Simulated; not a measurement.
# GaMn3C, PBE: a self-consistent calculation at fixed positions

Program: an electronic-structure code (development build), plane waves with its own PAW datasets. The cell is disordered. It was generated, and needn't be a real material.

## Input

Lengths are in Å, energies in eV and positions fractional. Keys for the starting density, mixing and convergence are left out.

```yaml
crystal:
  lattice:
    - [3.22797, -0.753591, -0.000976]
    - [-0.567009, 3.948442, -0.291907]
    - [-0.162399, 0.332751, 4.982482]
  atoms:
    - { symbol: Ga, position: [0.319793, 0.160115, 0.473853] }
    - { symbol: Mn, position: [0.618315, 0.845909, 0.177687] }
    - { symbol: Mn, position: [0.27549, 0.242277, 0.950709] }
    - { symbol: Mn, position: [0.932673, 0.638628, 0.72372] }
    - { symbol: C, position: [0.94881, 0.400937, 0.283988] }
kpoints:
  mp_grid: { grid: [6, 5, 4], shift: [0.0, 0.0, 0.5] }
magnetization:
  spin_polarized: false
scf:
  occupations: { method: fermi_dirac }
  lower_state_search: "off"
hamiltonian:
  pseudopotentials: { kind: paw }
  xc: pbe
basis:
  ecutwfc: 420
```

## Result

- Free energy: -15726.1049 eV per cell, -3145.2210 eV per atom (its zero depends on the PAW datasets)
- Energy extrapolated to zero smearing: -15725.9592 eV per cell
- Valence electrons: 62
- k-points at the start of the run: 60
- Spin: not polarised

Electrons near each atom are the smooth valence density's integral over a sphere (radii in Å: Ga 1.40, Mn 1.40, C 1.06). The spheres may overlap, only waves up to 11 Å⁻¹ are summed, and the values aren't ionic charges.

| Atom | Electrons |
|---|---|
| Ga 1 | 12.68 |
| Mn 2 | 14.74 |
| Mn 3 | 14.82 |
| Mn 4 | 14.53 |
| C 5 | 3.63 |

Long-wave Fourier components of the smooth valence density, as its integral over the cell times exp(-iG·r), in electrons:

| h k l | d, Å | Re | Im |
|---|---|---|---|
| 0 0 1 | 4.990 | 4.21 | 0.13 |
| 0 1 0 | 3.727 | 2.88 | -3.25 |
| 1 0 0 | 3.085 | -1.49 | -6.56 |
| 0 1 -1 | 3.016 | -0.71 | 11.2 |
| 1 -1 0 | 2.963 | 11.4 | -8.76 |
| 0 1 1 | 2.956 | 0.24 | -10.2 |
| 1 0 -1 | 2.687 | -7.12 | -12.7 |
| 1 -1 -1 | 2.585 | -11.5 | 10.3 |
| 1 0 1 | 2.566 | 1.33 | 13.5 |
| 1 -1 1 | 2.512 | 22.5 | 10.5 |
| 0 0 2 | 2.495 | -0.81 | -1.49 |
| 0 1 -2 | 2.094 | -6.87 | -20.1 |
| 0 1 2 | 2.053 | 20.2 | -21.4 |
| 1 1 0 | 2.040 | -29.5 | 0.59 |

This state isn't known to be the ground state.
